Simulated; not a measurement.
# Mn2Cs2C6N6, a composed functional: a self-consistent calculation at fixed positions

Program: an electronic-structure code (development build), plane waves with its own PAW datasets. The cell is disordered. It was generated, and needn't be a real material.

## Input

Lengths are in Å, energies in eV and positions fractional. Keys for the starting density, mixing and convergence are left out.

```yaml
crystal:
  lattice:
    - [6.765541, -1.975901, -0.688651]
    - [1.834194, 5.738563, -0.644795]
    - [0.961112, 1.406597, 7.611753]
  atoms:
    - { symbol: Mn, position: [0.953377, 0.82699, 0.444314] }
    - { symbol: Mn, position: [0.840365, 0.692762, 0.095267] }
    - { symbol: Cs, position: [0.443266, 0.014735, 0.360153] }
    - { symbol: Cs, position: [0.677906, 0.232707, 0.84855] }
    - { symbol: C, position: [0.495783, 0.544311, 0.181844] }
    - { symbol: C, position: [0.933346, 0.240924, 0.498657] }
    - { symbol: C, position: [0.028139, 0.860489, 0.832248] }
    - { symbol: C, position: [0.075754, 0.118317, 0.087529] }
    - { symbol: C, position: [0.153774, 0.433158, 0.960537] }
    - { symbol: C, position: [0.262468, 0.517027, 0.401562] }
    - { symbol: "N", position: [0.83045, 0.295678, 0.24011] }
    - { symbol: "N", position: [0.297868, 0.967511, 0.758114] }
    - { symbol: "N", position: [0.37017, 0.651567, 0.883557] }
    - { symbol: "N", position: [0.706403, 0.745617, 0.672134] }
    - { symbol: "N", position: [0.011721, 0.561347, 0.71729] }
    - { symbol: "N", position: [0.290974, 0.478408, 0.673571] }
kpoints:
  mp_grid: { grid: [3, 3, 3], shift: [0.0, 0.0, 0.5] }
magnetization:
  spin_polarized: false
scf:
  occupations: { method: gaussian, width: 0.2589 }
  lower_state_search: "off"
hamiltonian:
  pseudopotentials: { kind: paw }
  xc: { exchange: slater, correlation: pbe }
basis:
  ecutwfc: 420
```

## Result

- Free energy: -22076.6596 eV per cell, -1379.7912 eV per atom (its zero depends on the PAW datasets)
- Energy extrapolated to zero smearing: -22076.2437 eV per cell
- Valence electrons: 102
- k-points at the start of the run: 14
- Spin: not polarised

Electrons near each atom are the smooth valence density's integral over a sphere (radii in Å: Mn 1.40, Cs 1.40, C 1.06, N 1.02). The spheres may overlap, only waves up to 11 Å⁻¹ are summed, and the values aren't ionic charges.

| Atom | Electrons |
|---|---|
| Mn 1 | 13.65 |
| Mn 2 | 13.65 |
| Cs 3 | 6.64 |
| Cs 4 | 6.65 |
| C 5 | 2.87 |
| C 6 | 2.87 |
| C 7 | 2.91 |
| C 8 | 2.87 |
| C 9 | 2.90 |
| C 10 | 2.89 |
| N 11 | 4.15 |
| N 12 | 4.10 |
| N 13 | 4.10 |
| N 14 | 4.10 |
| N 15 | 4.16 |
| N 16 | 4.12 |

Long-wave Fourier components of the smooth valence density, as its integral over the cell times exp(-iG·r), in electrons:

| h k l | d, Å | Re | Im |
|---|---|---|---|
| 0 0 1 | 7.754 | -0.07 | 0.41 |
| 1 0 0 | 7.074 | 18.7 | 8.12 |
| 0 1 0 | 6.021 | -4.32 | 19.8 |
| 1 0 -1 | 5.309 | -14.2 | 9.29 |
| 1 0 1 | 5.146 | 6.08 | 0.33 |
| 0 1 1 | 5.019 | -9.32 | -5.04 |
| 1 1 0 | 4.675 | -5.43 | 13.4 |
| 0 1 -1 | 4.530 | -10.4 | 0.66 |
| 1 -1 0 | 4.501 | 6.80 | -10.2 |
| 1 1 1 | 4.116 | -4.61 | -5.35 |
| 1 -1 -1 | 4.071 | 5.66 | 6.11 |
| 1 1 -1 | 3.900 | 0.06 | -12.4 |
| 0 0 2 | 3.877 | -0.29 | 2.79 |
| 1 -1 1 | 3.736 | -5.37 | -8.16 |

This state isn't known to be the ground state.
